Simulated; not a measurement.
# Be4Li3I4, a composed functional: a self-consistent calculation at fixed positions

Program: an electronic-structure code (development build), plane waves with its own PAW datasets. The cell is a crystal's, with a point defect. It was generated, and needn't be a real material.

## Input

Lengths are in Å, energies in eV and positions fractional. Keys for the starting density, mixing and convergence are left out.

```yaml
crystal:
  lattice:
    - [5.910804, -0.027029, 0.00471]
    - [-0.028339, 6.354829, -0.06505]
    - [1.590117, -0.072335, 6.319123]
  atoms:
    - { symbol: Be, position: [0.637135, 0.391515, 0.431869] }
    - { symbol: Be, position: [0.812156, 0.901637, 0.152178] }
    - { symbol: Be, position: [0.31646, 0.605945, 0.587135] }
    - { symbol: Be, position: [0.176749, 0.118241, 0.85844] }
    - { symbol: Li, position: [0.282478, 0.499902, 0.056482] }
    - { symbol: Li, position: [0.826242, 0.467903, 0.874117] }
    - { symbol: Li, position: [0.744591, 0.934653, 0.588849] }
    - { symbol: I, position: [0.992249, 0.169647, 0.182697] }
    - { symbol: I, position: [0.514981, 0.646248, 0.303021] }
    - { symbol: I, position: [0.043245, 0.79342, 0.78068] }
    - { symbol: I, position: [0.439533, 0.294802, 0.722531] }
kpoints:
  mp_grid: { grid: [3, 3, 3], shift: [0.0, 0.0, 0.0] }
magnetization:
  spin_polarized: false
scf:
  occupations: { method: fermi_dirac }
  lower_state_search: "off"
hamiltonian:
  pseudopotentials: { kind: paw }
  xc:
    exchange: { pbe: { weight: 1.0, kappa: 0.925, mu: 0.1163 } }
    correlation: lyp
basis:
  ecutwfc: 420
```

## Result

- Free energy: -30599.1005 eV per cell, -2781.7364 eV per atom (its zero depends on the PAW datasets)
- Energy extrapolated to zero smearing: -30598.9769 eV per cell
- Valence electrons: 85
- k-points at the start of the run: 14
- Spin: not polarised

Electrons near each atom are the smooth valence density's integral over a sphere (radii in Å: Be 1.31, Li 1.40, I 1.40). The spheres may overlap, only waves up to 11 Å⁻¹ are summed, and the values aren't ionic charges.

| Atom | Electrons |
|---|---|
| Be 1 | 2.56 |
| Be 2 | 2.23 |
| Be 3 | 2.85 |
| Be 4 | 2.90 |
| Li 5 | 2.87 |
| Li 6 | 2.69 |
| Li 7 | 2.58 |
| I 8 | 15.37 |
| I 9 | 15.48 |
| I 10 | 15.34 |
| I 11 | 15.51 |

Long-wave Fourier components of the smooth valence density, as its integral over the cell times exp(-iG·r), in electrons:

| h k l | d, Å | Re | Im |
|---|---|---|---|
| 0 1 0 | 6.354 | -4.68 | -0.85 |
| 0 0 1 | 6.317 | 2.62 | 4.00 |
| 1 0 0 | 5.731 | 0.81 | -5.13 |
| 1 0 1 | 4.880 | 26.5 | -0.76 |
| 0 1 -1 | 4.526 | 4.35 | -6.37 |
| 0 1 1 | 4.434 | 3.75 | -3.01 |
| 1 -1 0 | 4.263 | 23.7 | 0.69 |
| 1 1 0 | 4.248 | 19.0 | 4.21 |
| 1 -1 1 | 3.906 | 38.5 | -5.87 |
| 1 1 1 | 3.835 | -37.6 | -10.2 |
| 1 0 -1 | 3.806 | 6.36 | -3.96 |
| 1 1 -1 | 3.280 | 35.5 | 5.02 |
| 1 -1 -1 | 3.251 | -37.4 | 5.51 |
| 0 2 0 | 3.177 | -21.0 | -6.07 |

This state isn't known to be the ground state.
